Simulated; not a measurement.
# I2Pr6H4, r2SCAN: a self-consistent calculation at fixed positions

Program: an electronic-structure code (development build), plane waves with its own PAW datasets. The cell is a known structure type with other elements put in, then strained and with its atoms displaced. It was generated, and needn't be a real material.

## Input

Lengths are in Å, energies in eV and positions fractional. Keys for the starting density, mixing and convergence are left out.

```yaml
crystal:
  lattice:
    - [4.693229, 6.017024, 0.004306]
    - [4.677904, -6.005084, 0.014587]
    - [-0.011109, 0.00471, -5.504587]
  atoms:
    - { symbol: I, position: [0.698695, 0.315187, 0.742206] }
    - { symbol: I, position: [0.311898, 0.693165, 0.253997] }
    - { symbol: Pr, position: [0.114769, 0.883556, 0.727945] }
    - { symbol: Pr, position: [0.891433, 0.116307, 0.258761] }
    - { symbol: Pr, position: [0.589334, 0.809876, 0.752977] }
    - { symbol: Pr, position: [0.394777, 0.171446, 0.251928] }
    - { symbol: Pr, position: [0.818308, 0.589133, 0.249692] }
    - { symbol: Pr, position: [0.177821, 0.405224, 0.751806] }
    - { symbol: H, position: [0.162937, 0.153048, 0.991822] }
    - { symbol: H, position: [0.839763, 0.857168, 0.496014] }
    - { symbol: H, position: [0.85517, 0.838788, 0.014477] }
    - { symbol: H, position: [0.16293, 0.157702, 0.489965] }
kpoints:
  mp_grid: { grid: [3, 3, 3], shift: [0.0, 0.0, 0.0] }
magnetization:
  spin_polarized: false
scf:
  occupations: { method: fermi_dirac }
  lower_state_search: standard
hamiltonian:
  pseudopotentials: { kind: paw }
  xc: r2scan
basis:
  ecutwfc: 500
```

## Result

- Free energy: -56808.6629 eV per cell, -4734.0552 eV per atom (its zero depends on the PAW datasets)
- Energy extrapolated to zero smearing: -56807.6275 eV per cell
- Valence electrons: 116
- k-points at the start of the run: 14
- Spin: not polarised

Electrons near each atom are the smooth valence density's integral over a sphere (radii in Å: I 1.40, Pr 1.40, H 0.66). The spheres may overlap, only waves up to 11 Å⁻¹ are summed, and the values aren't ionic charges.

| Atom | Electrons |
|---|---|
| I 1 | 15.05 |
| I 2 | 15.06 |
| Pr 3 | 10.39 |
| Pr 4 | 10.39 |
| Pr 5 | 10.41 |
| Pr 6 | 10.43 |
| Pr 7 | 10.41 |
| Pr 8 | 10.41 |
| H 9 | 0.68 |
| H 10 | 0.68 |
| H 11 | 0.67 |
| H 12 | 0.69 |

Long-wave Fourier components of the smooth valence density, as its integral over the cell times exp(-iG·r), in electrons:

| h k l | d, Å | Re | Im |
|---|---|---|---|
| 1 0 0 | 7.400 | -0.25 | -0.86 |
| 0 1 0 | 7.382 | -1.98 | 0.49 |
| 1 -1 0 | 6.011 | -8.72 | -0.05 |
| 0 0 1 | 5.505 | -2.78 | -0.20 |
| 1 1 0 | 4.686 | 12.6 | -4.05 |
| 0 1 -1 | 4.422 | -7.95 | 1.56 |
| 1 0 -1 | 4.421 | 7.04 | 0.04 |
| 1 0 1 | 4.412 | -8.76 | 0.35 |
| 0 1 1 | 4.404 | 5.93 | -1.40 |
| 1 -1 1 | 4.063 | 1.76 | 0.60 |
| 1 -1 -1 | 4.056 | -0.72 | 1.28 |
| 2 0 0 | 3.700 | -21.0 | 1.46 |
| 0 2 0 | 3.691 | -19.9 | 0.02 |
| 2 -1 0 | 3.688 | 18.7 | -0.95 |

This state isn't known to be the ground state.
